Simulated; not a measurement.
# PdCs2Br6, revPBE: a self-consistent calculation at fixed positions

Program: an electronic-structure code (development build), plane waves with its own PAW datasets. The cell is a known structure type with other elements put in, then strained and with its atoms displaced. It was generated, and needn't be a real material.

## Input

Lengths are in Å, energies in eV and positions fractional. Keys for the starting density, mixing and convergence are left out.

```yaml
crystal:
  lattice:
    - [-0.108117, 5.12349, 5.161556]
    - [5.14898, -0.078196, 5.131635]
    - [5.116934, 5.061523, -0.04615]
  atoms:
    - { symbol: Pd, position: [0.998472, 0.011494, 0.998974] }
    - { symbol: Cs, position: [0.262758, 0.234299, 0.263235] }
    - { symbol: Cs, position: [0.72148, 0.75601, 0.753217] }
    - { symbol: Br, position: [0.71846, 0.261709, 0.271006] }
    - { symbol: Br, position: [0.269596, 0.748356, 0.258084] }
    - { symbol: Br, position: [0.262736, 0.749606, 0.728288] }
    - { symbol: Br, position: [0.738426, 0.25683, 0.750979] }
    - { symbol: Br, position: [0.240164, 0.269343, 0.759998] }
    - { symbol: Br, position: [0.730021, 0.774776, 0.245293] }
kpoints:
  mp_grid: { grid: [3, 3, 3], shift: [0.0, 0.5, 0.0] }
magnetization:
  spin_polarized: false
scf:
  occupations: { method: fermi_dirac }
  lower_state_search: "off"
hamiltonian:
  pseudopotentials: { kind: paw }
  xc: revpbe
basis:
  ecutwfc: 420
```

## Result

- Free energy: -35067.1203 eV per cell, -3896.3467 eV per atom (its zero depends on the PAW datasets)
- Energy extrapolated to zero smearing: -35067.0648 eV per cell
- Valence electrons: 78
- k-points at the start of the run: 14
- Spin: not polarised

Electrons near each atom are the smooth valence density's integral over a sphere (radii in Å: Pd 1.40, Cs 1.40, Br 1.40). The spheres may overlap, only waves up to 11 Å⁻¹ are summed, and the values aren't ionic charges.

| Atom | Electrons |
|---|---|
| Pd 1 | 16.98 |
| Cs 2 | 6.72 |
| Cs 3 | 6.72 |
| Br 4 | 5.99 |
| Br 5 | 5.99 |
| Br 6 | 5.99 |
| Br 7 | 6.01 |
| Br 8 | 6.02 |
| Br 9 | 6.02 |

Long-wave Fourier components of the smooth valence density, as its integral over the cell times exp(-iG·r), in electrons:

| h k l | d, Å | Re | Im |
|---|---|---|---|
| 1 0 0 | 6.038 | 11.2 | -0.03 |
| 0 1 0 | 5.992 | 16.2 | -1.12 |
| 0 0 1 | 5.942 | 14.2 | 0.11 |
| 1 1 1 | 5.872 | 14.9 | -0.74 |
| 0 1 1 | 5.185 | 13.6 | -2.48 |
| 1 1 0 | 5.169 | 13.5 | -1.63 |
| 1 0 1 | 5.130 | 13.7 | 2.26 |
| 1 -1 0 | 3.697 | 13.5 | 2.36 |
| 1 0 -1 | 3.688 | 13.9 | -0.38 |
| 0 1 -1 | 3.648 | 13.6 | 0.20 |
| 2 1 1 | 3.635 | 13.4 | 1.13 |
| 1 2 1 | 3.634 | 13.6 | -0.24 |
| 1 1 2 | 3.598 | 13.5 | -0.89 |
| 1 -1 -1 | 3.158 | 14.4 | 1.14 |

This state isn't known to be the ground state.
